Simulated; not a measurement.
# Fe2Cl6, r2SCAN0: a self-consistent calculation at fixed positions

Program: an electronic-structure code (development build), plane waves with its own PAW datasets. The cell is a known structure type with other elements put in, then strained and with its atoms displaced. It was generated, and needn't be a real material.

## Input

Lengths are in Å, energies in eV and positions fractional. Keys for the starting density, mixing and convergence are left out.

```yaml
crystal:
  lattice:
    - [6.915192, 0.127169, 0.124321]
    - [-3.136781, 5.762551, 0.088649]
    - [-3.10836, 2.097045, 5.254941]
  atoms:
    - { symbol: Fe, position: [0.962911, 0.979084, 0.981449] }
    - { symbol: Fe, position: [0.513381, 0.471034, 0.524376] }
    - { symbol: Cl, position: [0.708343, 0.687587, 0.220956] }
    - { symbol: Cl, position: [0.789898, 0.869234, 0.62724] }
    - { symbol: Cl, position: [0.748815, 0.274247, 0.811705] }
    - { symbol: Cl, position: [0.255184, 0.308154, 0.786408] }
    - { symbol: Cl, position: [0.242677, 0.117342, 0.319565] }
    - { symbol: Cl, position: [0.269755, 0.722983, 0.197424] }
kpoints:
  mp_grid: { grid: [2, 2, 2], shift: [0, 0, 0] }
magnetization:
  spin_polarized: false
scf:
  occupations: { method: fermi_dirac }
hamiltonian:
  pseudopotentials: { kind: paw }
  xc: r2scan0
basis:
  ecutwfc: 500
```

## Result

The hybrid ran on the mesh above. Its free energy and density were then corrected to a 3×4×4 mesh, by adding the change that an r2SCAN run showed between the two meshes.

- Free energy: -15467.3251 eV per cell, -1933.4156 eV per atom (its zero depends on the PAW datasets)
- Valence electrons: 74
- k-points at the start of the run: 8
- Spin: not polarised

Electrons near each atom are the smooth valence density's integral over a sphere (radii in Å: Fe 1.40, Cl 1.28). The spheres may overlap, only waves up to 11 Å⁻¹ are summed, and the values aren't ionic charges.

| Atom | Electrons |
|---|---|
| Fe 1 | 15.19 |
| Fe 2 | 15.34 |
| Cl 3 | 6.22 |
| Cl 4 | 6.16 |
| Cl 5 | 6.28 |
| Cl 6 | 6.13 |
| Cl 7 | 6.09 |
| Cl 8 | 6.12 |

Long-wave Fourier components of the smooth valence density, as its integral over the cell times exp(-iG·r), in electrons:

| h k l | d, Å | Re | Im |
|---|---|---|---|
| 1 0 0 | 5.875 | -1.06 | 4.16 |
| 1 -1 -1 | 5.372 | -0.94 | 2.01 |
| 0 1 0 | 5.339 | 2.18 | -0.34 |
| 0 0 1 | 5.255 | 0.01 | 2.52 |
| 0 1 1 | 4.829 | 34.4 | 1.27 |
| 1 -1 0 | 4.685 | 34.5 | -1.62 |
| 1 0 -1 | 4.638 | 33.1 | -1.32 |
| 1 1 0 | 3.480 | 19.5 | 4.48 |
| 1 0 1 | 3.453 | 15.4 | 2.18 |
| 2 -1 -1 | 3.443 | 16.8 | -4.25 |
| 1 -2 -1 | 3.279 | 17.6 | -2.51 |
| 1 -1 -2 | 3.224 | 15.9 | 0.95 |
| 0 1 -1 | 3.167 | 9.19 | 3.15 |
| 1 1 1 | 3.028 | -5.22 | 4.89 |

This state isn't known to be the ground state.
